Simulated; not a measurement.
# MgCNi3, r2SCAN: a self-consistent calculation at fixed positions

Program: an electronic-structure code (development build), plane waves with its own PAW datasets. The cell is a slab in vacuum. It was generated, and needn't be a real material.

## Input

Lengths are in Å, energies in eV and positions fractional. Keys for the starting density, mixing and convergence are left out.

```yaml
crystal:
  lattice:
    - [3.820204, 0.0, 0.0]
    - [-0.047822, -3.76641, 0.0]
    - [0.0, 0.0, 18.92954162]
  atoms:
    - { symbol: Mg, position: [0.995366, 0.000483, 0.55096641] }
    - { symbol: C, position: [0.4957, 0.551395, 0.4493996] }
    - { symbol: Ni, position: [0.493794, 0.98585, 0.44903359] }
    - { symbol: Ni, position: [0.499629, 0.519975, 0.54448088] }
    - { symbol: Ni, position: [0.986777, 0.498329, 0.45489409] }
kpoints:
  mp_grid: { grid: [5, 5, 1], shift: [0.0, 0.0, 0.0] }
magnetization:
  spin_polarized: false
scf:
  occupations: { method: gaussian, width: 0.2059 }
  lower_state_search: "off"
hamiltonian:
  pseudopotentials: { kind: paw }
  xc: r2scan
efield:
  axis: 3
  dipole_correction: true
  amplitude: -0.128
basis:
  ecutwfc: 500
```

## Result

- Free energy: -19710.9673 eV per cell, -3942.1935 eV per atom (its zero depends on the PAW datasets)
- Energy extrapolated to zero smearing: -19710.9465 eV per cell
- Valence electrons: 68
- k-points at the start of the run: 13
- Spin: not polarised

Electrons near each atom are the smooth valence density's integral over a sphere (radii in Å: Mg 1.40, C 1.06, Ni 1.38). The spheres may overlap, only waves up to 11 Å⁻¹ are summed, and the values aren't ionic charges.

| Atom | Electrons |
|---|---|
| Mg 1 | 9.04 |
| C 2 | 4.28 |
| Ni 3 | 18.26 |
| Ni 4 | 17.93 |
| Ni 5 | 18.04 |

Long-wave Fourier components of the smooth valence density, as its integral over the cell times exp(-iG·r), in electrons:

| h k l | d, Å | Re | Im |
|---|---|---|---|
| 0 0 1 | 18.930 | -64.3 | -3.82 |
| 0 0 2 | 9.465 | 54.1 | 7.10 |
| 0 0 3 | 6.310 | -39.1 | -9.35 |
| 0 0 4 | 4.732 | 21.8 | 10.3 |
| 1 0 0 | 3.820 | -10.1 | 0.79 |
| 0 0 5 | 3.786 | -4.37 | -9.87 |
| 0 1 0 | 3.766 | -9.84 | 3.98 |
| 1 0 1 | 3.744 | 9.59 | -1.05 |
| 1 0 -1 | 3.744 | 9.43 | -0.46 |
| 0 1 1 | 3.694 | 9.75 | -5.09 |
| 0 1 -1 | 3.694 | 9.43 | -2.43 |
| 1 0 2 | 3.542 | -8.02 | 1.42 |
| 1 0 -2 | 3.542 | -7.70 | -0.09 |
| 0 1 2 | 3.499 | -9.13 | 5.67 |

This state isn't known to be the ground state.
